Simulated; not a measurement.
# Cd16S15P, r2SCAN: a self-consistent calculation at fixed positions

Program: an electronic-structure code (development build), plane waves with its own PAW datasets. The cell is a crystal's, with a point defect. It was generated, and needn't be a real material.

## Input

Lengths are in Å, energies in eV and positions fractional. Keys for the starting density, mixing and convergence are left out.

```yaml
crystal:
  lattice:
    - [-5.88279464, 5.88279464, 5.88279464]
    - [5.88279464, -5.88279464, 5.88279464]
    - [5.88279464, 5.88279464, -5.88279464]
  atoms:
    - { symbol: Cd, position: [0.0, 0.0, 0.004540259] }
    - { symbol: Cd, position: [0.0, 0.254540259, 0.75] }
    - { symbol: Cd, position: [0.0, 0.5, 0.5] }
    - { symbol: Cd, position: [0.0, 0.75, 0.25] }
    - { symbol: Cd, position: [0.254540259, 0.0, 0.75] }
    - { symbol: Cd, position: [0.25, 0.25, 0.5] }
    - { symbol: Cd, position: [0.25, 0.5, 0.25] }
    - { symbol: Cd, position: [0.25, 0.75, 0.0] }
    - { symbol: Cd, position: [0.5, 0.0, 0.5] }
    - { symbol: Cd, position: [0.5, 0.25, 0.25] }
    - { symbol: Cd, position: [0.5, 0.5, 0.0] }
    - { symbol: Cd, position: [0.5, 0.75, 0.75] }
    - { symbol: Cd, position: [0.75, 0.0, 0.25] }
    - { symbol: Cd, position: [0.75, 0.25, 0.0] }
    - { symbol: Cd, position: [0.75, 0.5, 0.75] }
    - { symbol: Cd, position: [0.745459741, 0.745459741, 0.495459741] }
    - { symbol: S, position: [0.25, 0.25, 0.25] }
    - { symbol: S, position: [0.25, 0.5, 0.0] }
    - { symbol: S, position: [0.25, 0.75, 0.75] }
    - { symbol: S, position: [0.25, 0.0, 0.5] }
    - { symbol: S, position: [0.5, 0.25, 0.0] }
    - { symbol: S, position: [0.5, 0.5, 0.75] }
    - { symbol: S, position: [0.5, 0.75, 0.5] }
    - { symbol: S, position: [0.5, 0.0, 0.25] }
    - { symbol: S, position: [0.75, 0.25, 0.75] }
    - { symbol: S, position: [0.75, 0.5, 0.5] }
    - { symbol: S, position: [0.75, 0.75, 0.25] }
    - { symbol: S, position: [0.75, 0.0, 0.0] }
    - { symbol: S, position: [0.0, 0.25, 0.5] }
    - { symbol: S, position: [0.0, 0.5, 0.25] }
    - { symbol: S, position: [0.0, 0.75, 0.0] }
    - { symbol: P, position: [0.0, 0.0, 0.75], spin: 1.0 }
kpoints:
  mp_grid: { grid: [2, 2, 2], shift: [0.0, 0.0, 0.0] }
magnetization:
  spin_polarized: true
scf:
  occupations: { method: fermi_dirac }
hamiltonian:
  pseudopotentials: { kind: paw }
  xc: r2scan
basis:
  ecutwfc: 500
```

## Result

- Free energy: -146660.4694 eV per cell, -4583.1397 eV per atom (its zero depends on the PAW datasets)
- Energy extrapolated to zero smearing: -146660.3676 eV per cell
- Valence electrons: 415
- k-points at the start of the run: 3
- Spin: collinear

Electrons near each atom are the smooth valence density's integral over a sphere (radii in Å: Cd 1.40, S 1.32, P 1.39). The spheres may overlap, only waves up to 11 Å⁻¹ are summed, and the values aren't ionic charges. The spin moments are the program's own, from other spheres that don't overlap.

| Atom | Electrons | Spin moment, μB |
|---|---|---|
| Cd 1 | 18.75 | 0.00 |
| Cd 2 | 18.75 | 0.00 |
| Cd 3 | 18.72 | 0.00 |
| Cd 4 | 18.72 | 0.00 |
| Cd 5 | 18.75 | 0.00 |
| Cd 6 | 18.72 | 0.00 |
| Cd 7 | 18.72 | 0.00 |
| Cd 8 | 18.72 | 0.00 |
| Cd 9 | 18.72 | 0.00 |
| Cd 10 | 18.72 | 0.00 |
| Cd 11 | 18.72 | 0.00 |
| Cd 12 | 18.72 | 0.00 |
| Cd 13 | 18.72 | 0.00 |
| Cd 14 | 18.72 | 0.00 |
| Cd 15 | 18.72 | 0.00 |
| Cd 16 | 18.75 | 0.00 |
| S 17 | 5.38 | 0.00 |
| S 18 | 5.38 | 0.00 |
| S 19 | 5.38 | 0.00 |
| S 20 | 5.38 | 0.00 |
| S 21 | 5.38 | 0.00 |
| S 22 | 5.38 | 0.00 |
| S 23 | 5.38 | 0.00 |
| S 24 | 5.38 | 0.00 |
| S 25 | 5.38 | 0.00 |
| S 26 | 5.38 | 0.00 |
| S 27 | 5.38 | 0.00 |
| S 28 | 5.38 | 0.00 |
| S 29 | 5.38 | 0.00 |
| S 30 | 5.38 | 0.00 |
| S 31 | 5.38 | 0.00 |
| P 32 | 4.40 | 0.04 |

Long-wave Fourier components of the smooth valence density, as its integral over the cell times exp(-iG·r), in electrons:

| h k l | d, Å | Re | Im |
|---|---|---|---|
| 0 0 1 | 8.319 | 0.00 | -2.01 |
| 0 1 0 | 8.319 | -2.01 | 0.00 |
| 0 1 -1 | 8.319 | 0.00 | 2.01 |
| 1 0 0 | 8.319 | -2.01 | 0.00 |
| 1 0 -1 | 8.319 | 0.00 | 2.01 |
| 1 -1 0 | 8.319 | -2.01 | 0.00 |
| 1 1 -1 | 5.883 | 0.00 | 2.93 |
| 1 -1 1 | 5.883 | 0.00 | -2.93 |
| 1 -1 -1 | 5.883 | 0.00 | 2.93 |
| 0 1 1 | 4.803 | 0.95 | -1.88 |
| 0 1 -2 | 4.803 | 1.88 | 0.95 |
| 0 2 -1 | 4.803 | 0.95 | 1.88 |
| 1 0 1 | 4.803 | 0.95 | -1.88 |
| 1 0 -2 | 4.803 | 1.88 | 0.95 |

This state isn't known to be the ground state.
